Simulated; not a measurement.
# Sb4As2S4, a composed functional: a self-consistent calculation at fixed positions

Program: an electronic-structure code (development build), plane waves with its own PAW datasets. The cell is strained, with displaced atoms. It was generated, and needn't be a real material.

## Input

Lengths are in Å, energies in eV and positions fractional. Keys for the starting density, mixing and convergence are left out.

```yaml
crystal:
  lattice:
    - [0.040291, 3.925882, -0.012473]
    - [5.520564, -1.908239, 0.081214]
    - [-0.186048, 1.998053, -11.289559]
  atoms:
    - { symbol: Sb, position: [0.028231, 0.717195, 0.819368] }
    - { symbol: Sb, position: [0.120359, 0.305247, 0.173343] }
    - { symbol: Sb, position: [0.863299, 0.216982, 0.585067] }
    - { symbol: Sb, position: [0.097612, 0.773317, 0.430617] }
    - { symbol: As, position: [0.436499, 0.795816, 0.987274] }
    - { symbol: As, position: [0.605488, 0.241222, 0.0462] }
    - { symbol: S, position: [0.230262, 0.196017, 0.775549] }
    - { symbol: S, position: [0.623381, 0.771003, 0.222381] }
    - { symbol: S, position: [0.677716, 0.795246, 0.560902] }
    - { symbol: S, position: [0.414898, 0.23589, 0.420354] }
kpoints:
  mp_grid: { grid: [5, 3, 2], shift: [0.0, 0.0, 0.5] }
magnetization:
  spin_polarized: false
scf:
  occupations: { method: fermi_dirac }
  lower_state_search: "off"
hamiltonian:
  pseudopotentials: { kind: paw }
  xc:
    exchange: { pbe: { weight: 1.0, kappa: 0.847, mu: 0.2784 } }
    correlation: pbesol
basis:
  ecutwfc: 420
```

## Result

- Free energy: -39626.4822 eV per cell, -3962.6482 eV per atom (its zero depends on the PAW datasets)
- Energy extrapolated to zero smearing: -39626.4462 eV per cell
- Valence electrons: 114
- k-points at the start of the run: 15
- Spin: not polarised

Electrons near each atom are the smooth valence density's integral over a sphere (radii in Å: Sb 1.40, As 1.40, S 1.32). The spheres may overlap, only waves up to 11 Å⁻¹ are summed, and the values aren't ionic charges.

| Atom | Electrons |
|---|---|
| Sb 1 | 12.95 |
| Sb 2 | 13.15 |
| Sb 3 | 13.03 |
| Sb 4 | 13.36 |
| As 5 | 13.91 |
| As 6 | 14.27 |
| S 7 | 5.15 |
| S 8 | 5.12 |
| S 9 | 5.82 |
| S 10 | 5.30 |

Long-wave Fourier components of the smooth valence density, as its integral over the cell times exp(-iG·r), in electrons:

| h k l | d, Å | Re | Im |
|---|---|---|---|
| 0 0 1 | 11.279 | 7.46 | -2.08 |
| 0 0 2 | 5.640 | 19.6 | -6.50 |
| 0 1 0 | 5.537 | 5.93 | 0.14 |
| 0 1 -1 | 5.035 | 5.83 | -4.06 |
| 0 1 1 | 4.909 | -12.7 | 2.24 |
| 0 1 -2 | 4.016 | 42.4 | 1.97 |
| 0 1 2 | 3.890 | -24.8 | 2.99 |
| 0 0 3 | 3.760 | -9.36 | -7.39 |
| 1 0 0 | 3.676 | 6.66 | -4.01 |
| 1 0 1 | 3.671 | -25.7 | 3.42 |
| 1 -1 1 | 3.638 | -0.34 | -2.07 |
| 1 -1 0 | 3.619 | -15.5 | 0.26 |
| 1 0 -1 | 3.343 | -15.2 | -11.3 |
| 1 0 2 | 3.331 | -3.81 | 12.8 |

This state isn't known to be the ground state.
